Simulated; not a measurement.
# Bi4Tl2Ce2, RPBE: a self-consistent calculation at fixed positions

Program: an electronic-structure code (development build), plane waves with its own PAW datasets. The cell is a known structure type with other elements put in, at an estimated volume. It was generated, and needn't be a real material.

## Input

Lengths are in Å, energies in eV and positions fractional. Keys for the starting density, mixing and convergence are left out.

```yaml
crystal:
  lattice:
    - [4.610763, 0.0, 0.0]
    - [0.0, 4.610763, 0.0]
    - [0.0, 0.0, 11.328018]
  atoms:
    - { symbol: Bi, position: [0.75, 0.25, 0.0] }
    - { symbol: Bi, position: [0.25, 0.75, 0.0] }
    - { symbol: Tl, position: [0.75, 0.25, 0.5] }
    - { symbol: Tl, position: [0.25, 0.75, 0.5] }
    - { symbol: Bi, position: [0.25, 0.25, 0.67363] }
    - { symbol: Bi, position: [0.75, 0.75, 0.32637] }
    - { symbol: Ce, position: [0.25, 0.25, 0.23788] }
    - { symbol: Ce, position: [0.75, 0.75, 0.76212] }
kpoints:
  mp_grid: { grid: [4, 4, 2], shift: [0.0, 0.0, 0.0] }
magnetization:
  spin_polarized: false
scf:
  occupations: { method: fermi_dirac, width: 0.0635 }
  lower_state_search: "off"
hamiltonian:
  pseudopotentials: { kind: paw }
  xc: rpbe
basis:
  ecutwfc: 420
```

## Result

- Free energy: -85738.3834 eV per cell, -10717.2979 eV per atom (its zero depends on the PAW datasets)
- Energy extrapolated to zero smearing: -85738.2277 eV per cell
- Valence electrons: 110
- k-points at the start of the run: 12
- Spin: not polarised

Electrons near each atom are the smooth valence density's integral over a sphere (radii in Å: Bi 1.40, Tl 1.40, Ce 1.40). The spheres may overlap, only waves up to 11 Å⁻¹ are summed, and the values aren't ionic charges.

| Atom | Electrons |
|---|---|
| Bi 1 | 12.85 |
| Bi 2 | 12.85 |
| Tl 3 | 11.44 |
| Tl 4 | 11.44 |
| Bi 5 | 12.97 |
| Bi 6 | 12.97 |
| Ce 7 | 9.29 |
| Ce 8 | 9.29 |

Long-wave Fourier components of the smooth valence density, as its integral over the cell times exp(-iG·r), in electrons:

| h k l | d, Å | Re | Im |
|---|---|---|---|
| 0 0 1 | 11.328 | -7.62 | 0.00 |
| 0 0 2 | 5.664 | 14.2 | 0.00 |
| 0 1 1 | 4.271 | 4.73 | 0.00 |
| 0 1 -1 | 4.271 | -4.73 | 0.00 |
| 1 0 1 | 4.271 | 4.73 | 0.00 |
| 1 0 -1 | 4.271 | -4.73 | 0.00 |
| 0 0 3 | 3.776 | 18.9 | 0.00 |
| 0 1 2 | 3.576 | -17.2 | 0.00 |
| 0 1 -2 | 3.576 | 17.2 | 0.00 |
| 1 0 2 | 3.576 | -17.2 | 0.00 |
| 1 0 -2 | 3.576 | 17.2 | 0.00 |
| 1 1 0 | 3.260 | 4.83 | 0.00 |
| 1 -1 0 | 3.260 | -4.83 | 0.00 |
| 1 1 1 | 3.133 | 8.92 | 0.00 |

This state isn't known to be the ground state.
